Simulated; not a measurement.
# In2Te4Ag2, a composed functional: a self-consistent calculation at fixed positions

Program: an electronic-structure code (development build), plane waves with its own PAW datasets. The cell is strained, with displaced atoms. It was generated, and needn't be a real material.

## Input

Lengths are in Å, energies in eV and positions fractional. Keys for the starting density, mixing and convergence are left out.

```yaml
crystal:
  lattice:
    - [-0.060072, 6.55899, 0.069353]
    - [6.417543, -0.060072, 0.054985]
    - [3.125032, 3.181721, -6.316657]
  atoms:
    - { symbol: In, position: [0.4943, 0.504508, 0.998729] }
    - { symbol: In, position: [0.257929, 0.739834, 0.497415] }
    - { symbol: Te, position: [0.389336, 0.388579, 0.74525] }
    - { symbol: Te, position: [0.627137, 0.13302, 0.223651] }
    - { symbol: Te, position: [0.890629, 0.89169, 0.726848] }
    - { symbol: Te, position: [0.093495, 0.586424, 0.272672] }
    - { symbol: Ag, position: [0.992579, 0.010477, 0.005993] }
    - { symbol: Ag, position: [0.762311, 0.236709, 0.504713] }
kpoints:
  mp_grid: { grid: [3, 3, 3], shift: [0.0, 0.5, 0.5] }
magnetization:
  spin_polarized: false
scf:
  occupations: { method: fermi_dirac, width: 0.069 }
  lower_state_search: "off"
hamiltonian:
  pseudopotentials: { kind: paw }
  xc: { exchange: r2scan, correlation: pbe }
basis:
  ecutwfc: 500
```

## Result

- Free energy: -54410.1786 eV per cell, -6801.2723 eV per atom (its zero depends on the PAW datasets)
- Energy extrapolated to zero smearing: -54410.1786 eV per cell
- Valence electrons: 128
- k-points at the start of the run: 14
- Spin: not polarised

Electrons near each atom are the smooth valence density's integral over a sphere (radii in Å: In 1.40, Te 1.40, Ag 1.40). The spheres may overlap, only waves up to 11 Å⁻¹ are summed, and the values aren't ionic charges.

| Atom | Electrons |
|---|---|
| In 1 | 11.41 |
| In 2 | 11.38 |
| Te 3 | 14.21 |
| Te 4 | 14.19 |
| Te 5 | 14.18 |
| Te 6 | 14.19 |
| Ag 7 | 18.01 |
| Ag 8 | 18.15 |

Long-wave Fourier components of the smooth valence density, as its integral over the cell times exp(-iG·r), in electrons:

| h k l | d, Å | Re | Im |
|---|---|---|---|
| 0 0 1 | 6.377 | -2.11 | -0.05 |
| 1 0 0 | 5.883 | 8.72 | 8.52 |
| 1 0 1 | 5.781 | 2.52 | -6.43 |
| 0 1 0 | 5.772 | 4.37 | -10.0 |
| 0 1 1 | 5.692 | 5.11 | 3.45 |
| 1 -1 0 | 4.630 | 0.20 | 6.18 |
| 1 1 1 | 4.543 | -0.44 | 6.73 |
| 1 -1 -1 | 3.751 | 44.0 | -44.7 |
| 1 1 0 | 3.749 | 46.8 | 43.1 |
| 1 -1 1 | 3.742 | 44.1 | 42.0 |
| 1 1 2 | 3.654 | 50.1 | -44.6 |
| 1 0 -1 | 3.603 | 0.13 | -1.81 |
| 0 1 -1 | 3.572 | 8.08 | 0.52 |
| 1 0 2 | 3.533 | 11.8 | 6.44 |

This state isn't known to be the ground state.
